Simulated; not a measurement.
# Sr2MnO4, PBE +U with spin-orbit coupling: a self-consistent calculation at fixed positions

Program: an electronic-structure code (development build), plane waves with its own PAW datasets. The cell is strained, with displaced atoms. It was generated, and needn't be a real material.

## Input

Lengths are in Å, energies in eV and positions fractional. Keys for the starting density, mixing and convergence are left out.

```yaml
crystal:
  lattice:
    - [-0.011565, 3.706404, 1.7e-05]
    - [3.714299, -0.011565, -0.033408]
    - [1.906486, 1.847391, -6.136136]
  atoms:
    - { symbol: Sr, position: [0.355978, 0.346267, 0.271623] }
    - { symbol: Sr, position: [0.638181, 0.67405, 0.692881] }
    - { symbol: Mn, position: [0.005126, 0.984613, 0.993772], spin: 4.5, spin_axis: [-0.00312, 1.0, 0.0] }
    - { symbol: O, position: [0.462572, 0.994486, 0.014743] }
    - { symbol: O, position: [0.984609, 0.490143, 0.000754] }
    - { symbol: O, position: [0.151805, 0.150246, 0.679153] }
    - { symbol: O, position: [0.820817, 0.857514, 0.328693] }
kpoints:
  mp_grid: { grid: [5, 5, 3], shift: [0.0, 0.0, 0.5] }
magnetization:
  noncollinear: true
  spin_orbit: true
scf:
  occupations: { method: fermi_dirac }
hamiltonian:
  pseudopotentials: { kind: paw_fr }
  xc: pbe
  hubbard:
    projectors: all-electron-ortho-atomic
    sites: [{ species: Mn, l: d, u_eff: 3.58 }]
basis:
  ecutwfc: 420
```

## Result

- Free energy: -13262.3834 eV per cell, -1894.6262 eV per atom (its zero depends on the PAW datasets)
- Energy extrapolated to zero smearing: -13262.3801 eV per cell
- Valence electrons: 59
- k-points at the start of the run: 75
- Spin: spinor wavefunctions
- Total spin moment of the cell: about (0.0, 3.0, 0.0) μB

Electrons near each atom are the smooth valence density's integral over a sphere (radii in Å: Sr 1.40, Mn 1.40, O 0.95). The spheres may overlap, only waves up to 11 Å⁻¹ are summed, and the values aren't ionic charges. The spin moments are the program's own, under a smooth weight round each atom that overlaps its neighbours', so an atom can show some of a neighbour's spin and they needn't add up to the total.

| Atom | Electrons | Spin moment (x, y, z), μB |
|---|---|---|
| Sr 1 | 8.27 | 0.00, 0.01, 0.00 |
| Sr 2 | 8.25 | 0.00, 0.00, 0.00 |
| Mn 3 | 16.07 | -0.01, 2.68, 0.00 |
| O 4 | 5.84 | 0.00, 0.44, 0.00 |
| O 5 | 5.82 | 0.00, 0.41, 0.00 |
| O 6 | 5.68 | 0.00, 0.13, 0.00 |
| O 7 | 5.68 | 0.00, 0.05, 0.00 |

Eigenvalues of the Hubbard occupation matrices (spin and orbital together):

- Mn 3 3d: 0.15 0.16 0.17 0.31 0.33 0.46 0.53 0.99 0.99 1.00

Long-wave Fourier components of the smooth valence density, as its integral over the cell times exp(-iG·r), in electrons:

| h k l | d, Å | Re | Im |
|---|---|---|---|
| 0 0 1 | 6.119 | 15.6 | -0.37 |
| 0 1 1 | 3.572 | 7.40 | 0.34 |
| 1 0 1 | 3.547 | 9.86 | -0.72 |
| 1 0 0 | 3.547 | 9.14 | -0.74 |
| 0 1 0 | 3.536 | 11.3 | 1.18 |
| 0 0 2 | 3.059 | 5.55 | -1.64 |
| 0 1 2 | 2.771 | 8.06 | 2.63 |
| 1 0 2 | 2.743 | 8.56 | 2.13 |
| 1 0 -1 | 2.743 | 8.83 | -3.30 |
| 0 1 -1 | 2.722 | 8.93 | -0.58 |
| 1 -1 0 | 2.632 | 17.1 | -0.66 |
| 1 1 1 | 2.615 | 17.1 | 0.41 |
| 1 -1 -1 | 2.429 | -3.80 | -3.32 |
| 1 1 2 | 2.416 | -3.92 | 0.12 |

This state isn't known to be the ground state.
